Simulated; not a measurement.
# Sn6Gd2, r2SCAN: a self-consistent calculation at fixed positions

Program: an electronic-structure code (development build), plane waves with its own PAW datasets. The cell is strained, with displaced atoms. It was generated, and needn't be a real material.

## Input

Lengths are in Å, energies in eV and positions fractional. Keys for the starting density, mixing and convergence are left out.

```yaml
crystal:
  lattice:
    - [4.711042, 0.062401, -4.68014]
    - [0.001317, 4.761363, -0.061084]
    - [4.752773, -0.059768, 4.721871]
  atoms:
    - { symbol: Sn, position: [0.254374, 0.513731, 0.725209] }
    - { symbol: Sn, position: [0.775079, 0.500449, 0.271337] }
    - { symbol: Sn, position: [0.994282, 0.992205, 0.540328] }
    - { symbol: Sn, position: [0.550435, 0.045876, 0.998362] }
    - { symbol: Sn, position: [0.197114, 0.530914, 0.259326] }
    - { symbol: Sn, position: [0.727629, 0.434812, 0.800089] }
    - { symbol: Gd, position: [0.963149, 0.033847, 0.956424] }
    - { symbol: Gd, position: [0.515096, 0.024429, 0.488884] }
kpoints:
  mp_grid: { grid: [3, 4, 3], shift: [0.5, 0.5, 0.5] }
magnetization:
  spin_polarized: false
scf:
  occupations: { method: fermi_dirac }
  lower_state_search: standard
hamiltonian:
  pseudopotentials: { kind: paw }
  xc: r2scan
basis:
  ecutwfc: 500
```

## Result

- Free energy: -54909.6234 eV per cell, -6863.7029 eV per atom (its zero depends on the PAW datasets)
- Energy extrapolated to zero smearing: -54909.5322 eV per cell
- Valence electrons: 120
- k-points at the start of the run: 18
- Spin: not polarised

Electrons near each atom are the smooth valence density's integral over a sphere (radii in Å: Sn 1.40, Gd 1.40). The spheres may overlap, only waves up to 11 Å⁻¹ are summed, and the values aren't ionic charges.

| Atom | Electrons |
|---|---|
| Sn 1 | 12.21 |
| Sn 2 | 12.28 |
| Sn 3 | 12.31 |
| Sn 4 | 12.39 |
| Sn 5 | 12.22 |
| Sn 6 | 12.47 |
| Gd 7 | 16.08 |
| Gd 8 | 15.85 |

Long-wave Fourier components of the smooth valence density, as the integral over the cell of the density times exp(-iG·r), in electrons:

| h k l | d, Å | Re | Im |
|---|---|---|---|
| 0 0 1 | 6.699 | -0.58 | 5.77 |
| 1 0 0 | 6.640 | 4.13 | 9.81 |
| 0 1 0 | 4.760 | 6.42 | -9.00 |
| 1 0 1 | 4.732 | 5.15 | 9.37 |
| 1 0 -1 | 4.700 | 5.26 | 8.62 |
| 0 1 -1 | 3.913 | -5.36 | -11.6 |
| 1 1 0 | 3.904 | 5.52 | 11.2 |
| 0 1 1 | 3.848 | 5.33 | 0.80 |
| 1 -1 0 | 3.835 | -10.8 | 4.01 |
| 1 1 -1 | 3.388 | 9.30 | -15.6 |
| 1 1 1 | 3.357 | 6.16 | 12.8 |
| 1 -1 1 | 3.355 | 0.47 | 11.4 |
| 0 0 2 | 3.349 | 4.60 | 9.41 |
| 2 0 0 | 3.320 | 4.46 | -6.27 |

This state isn't known to be the ground state. Spin polarisation was switched off, and a magnetic state may lie much lower.
